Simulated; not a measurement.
# P2Se2PrW, PBEsol +U: a self-consistent calculation at fixed positions

Program: an electronic-structure code (development build), plane waves with its own PAW datasets. The cell is a crystal's, with a point defect. It was generated, and needn't be a real material.

## Input

Lengths are in Å, energies in eV and positions fractional. Keys for the starting density, mixing and convergence are left out.

```yaml
crystal:
  lattice:
    - [4.002087, 0.033251, -0.0211]
    - [0.033251, 4.005764, -0.02383]
    - [-0.043711, -0.049366, 8.320796]
  atoms:
    - { symbol: P, position: [0.019388, 0.038669, 0.012812] }
    - { symbol: P, position: [0.536585, 0.492462, 0.994263] }
    - { symbol: Se, position: [0.514311, 0.023549, 0.630519] }
    - { symbol: Se, position: [0.985984, 0.469062, 0.333552] }
    - { symbol: Pr, position: [0.596456, 0.005647, 0.224163], spin: 2.0 }
    - { symbol: W, position: [0.978156, 0.471995, 0.710782], spin: 1.0 }
  symmetry: { detect: false, time_reversal: true }
kpoints:
  mp_grid: { grid: [5, 5, 2], shift: [0.0, 0.0, 0.0] }
magnetization:
  spin_polarized: true
scf:
  occupations: { method: fermi_dirac }
  lower_state_search: "off"
hamiltonian:
  pseudopotentials: { kind: paw }
  xc: pbesol
  hubbard:
    projectors: all-electron-ortho-atomic
    sites: [{ species: Pr, l: f, u_eff: 2.32 }]
basis:
  ecutwfc: 420
```

## Result

- Free energy: -29425.1083 eV per cell, -4904.1847 eV per atom (its zero depends on the PAW datasets)
- Energy extrapolated to zero smearing: -29425.0424 eV per cell
- Valence electrons: 69
- k-points at the start of the run: 26
- Spin: collinear
- Total spin moment of the cell: about 3.8 μB

Electrons near each atom are the smooth valence density's integral over a sphere (radii in Å: P 1.39, Se 1.40, Pr 1.40, W 1.40). The spheres may overlap, only waves up to 11 Å⁻¹ are summed, and the values aren't ionic charges. The spin moments are the program's own, from other spheres that don't overlap.

| Atom | Electrons | Spin moment, μB |
|---|---|---|
| P 1 | 4.42 | -0.04 |
| P 2 | 4.29 | -0.06 |
| Se 3 | 14.90 | -0.07 |
| Se 4 | 15.11 | -0.07 |
| Pr 5 | 10.74 | 1.82 |
| W 6 | 11.87 | 1.51 |

Eigenvalues of the Hubbard occupation matrices (spin up; spin down):

- Pr 5 4f: 0.02 0.03 0.03 0.05 0.06 0.90 0.98; 0.01 0.01 0.02 0.02 0.02 0.03 0.03

Long-wave Fourier components of the smooth valence density, as its integral over the cell times exp(-iG·r), in electrons:

| h k l | d, Å | Re | Im |
|---|---|---|---|
| 0 0 1 | 8.320 | -10.4 | -1.23 |
| 0 0 2 | 4.160 | -17.7 | -9.04 |
| 0 1 0 | 4.005 | -1.41 | -7.11 |
| 1 0 0 | 4.002 | 2.98 | 8.40 |
| 0 1 -1 | 3.626 | 0.54 | -1.43 |
| 1 0 -1 | 3.621 | -3.78 | 4.87 |
| 0 1 1 | 3.592 | 1.49 | 5.60 |
| 1 0 1 | 3.592 | 2.05 | -6.14 |
| 0 1 -2 | 2.902 | 5.98 | 20.4 |
| 1 0 -2 | 2.899 | -8.09 | -21.7 |
| 1 0 2 | 2.869 | -4.91 | 13.4 |
| 0 1 2 | 2.869 | 4.92 | -16.3 |
| 1 1 0 | 2.854 | -27.9 | -0.34 |
| 1 -1 0 | 2.808 | -28.7 | 3.28 |

This state isn't known to be the ground state. An open f shell has many self-consistent states, and a run often ends in a higher one.
